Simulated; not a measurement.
# Ca2In6, RPBE: a self-consistent calculation at fixed positions

Program: an electronic-structure code (development build), plane waves with its own PAW datasets. The cell is a known structure type with other elements put in, at an estimated volume. It was generated, and needn't be a real material.

## Input

Lengths are in Å, energies in eV and positions fractional. Keys for the starting density, mixing and convergence are left out.

```yaml
crystal:
  lattice:
    - [6.108877, 0.0, 0.0]
    - [1.503218, 5.897351, 0.0]
    - [1.037549, 1.887104, 5.76908]
  atoms:
    - { symbol: Ca, position: [0.301, 0.378, 0.369] }
    - { symbol: Ca, position: [0.699, 0.622, 0.631] }
    - { symbol: In, position: [0.003, 0.2, 0.996] }
    - { symbol: In, position: [0.997, 0.8, 0.004] }
    - { symbol: In, position: [0.138, 0.814, 0.583] }
    - { symbol: In, position: [0.862, 0.186, 0.417] }
    - { symbol: In, position: [0.407, 0.206, 0.909] }
    - { symbol: In, position: [0.593, 0.794, 0.091] }
kpoints:
  mp_grid: { grid: [3, 3, 3], shift: [0.0, 0.5, 0.0] }
magnetization:
  spin_polarized: false
scf:
  occupations: { method: fermi_dirac, width: 0.0445 }
  lower_state_search: "off"
hamiltonian:
  pseudopotentials: { kind: paw }
  xc: rpbe
basis:
  ecutwfc: 420
```

## Result

- Free energy: -37275.1108 eV per cell, -4659.3889 eV per atom (its zero depends on the PAW datasets)
- Energy extrapolated to zero smearing: -37275.0888 eV per cell
- Valence electrons: 98
- k-points at the start of the run: 14
- Spin: not polarised

Electrons near each atom are the smooth valence density's integral over a sphere (radii in Å: Ca 1.40, In 1.40). The spheres may overlap, only waves up to 11 Å⁻¹ are summed, and the values aren't ionic charges.

| Atom | Electrons |
|---|---|
| Ca 1 | 8.44 |
| Ca 2 | 8.44 |
| In 3 | 11.84 |
| In 4 | 11.84 |
| In 5 | 11.68 |
| In 6 | 11.68 |
| In 7 | 11.73 |
| In 8 | 11.73 |

Long-wave Fourier components of the smooth valence density, as its integral over the cell times exp(-iG·r), in electrons:

| h k l | d, Å | Re | Im |
|---|---|---|---|
| 1 0 0 | 5.894 | 12.8 | 0.00 |
| 0 0 1 | 5.769 | 10.2 | 0.00 |
| 0 1 0 | 5.605 | 9.52 | 0.00 |
| 0 1 1 | 4.842 | 5.60 | 0.00 |
| 1 1 0 | 4.554 | 3.46 | 0.00 |
| 1 0 1 | 4.329 | 1.19 | 0.00 |
| 1 1 1 | 4.321 | -18.5 | 0.00 |
| 1 0 -1 | 3.943 | -5.08 | 0.00 |
| 1 -1 0 | 3.701 | 14.7 | 0.00 |
| 0 1 -1 | 3.511 | 14.5 | 0.00 |
| 1 -1 -1 | 3.346 | -10.9 | 0.00 |
| 1 1 -1 | 3.116 | -15.1 | 0.00 |
| 0 1 2 | 2.967 | 43.0 | 0.00 |
| 2 0 0 | 2.947 | 9.40 | 0.00 |

This state isn't known to be the ground state.
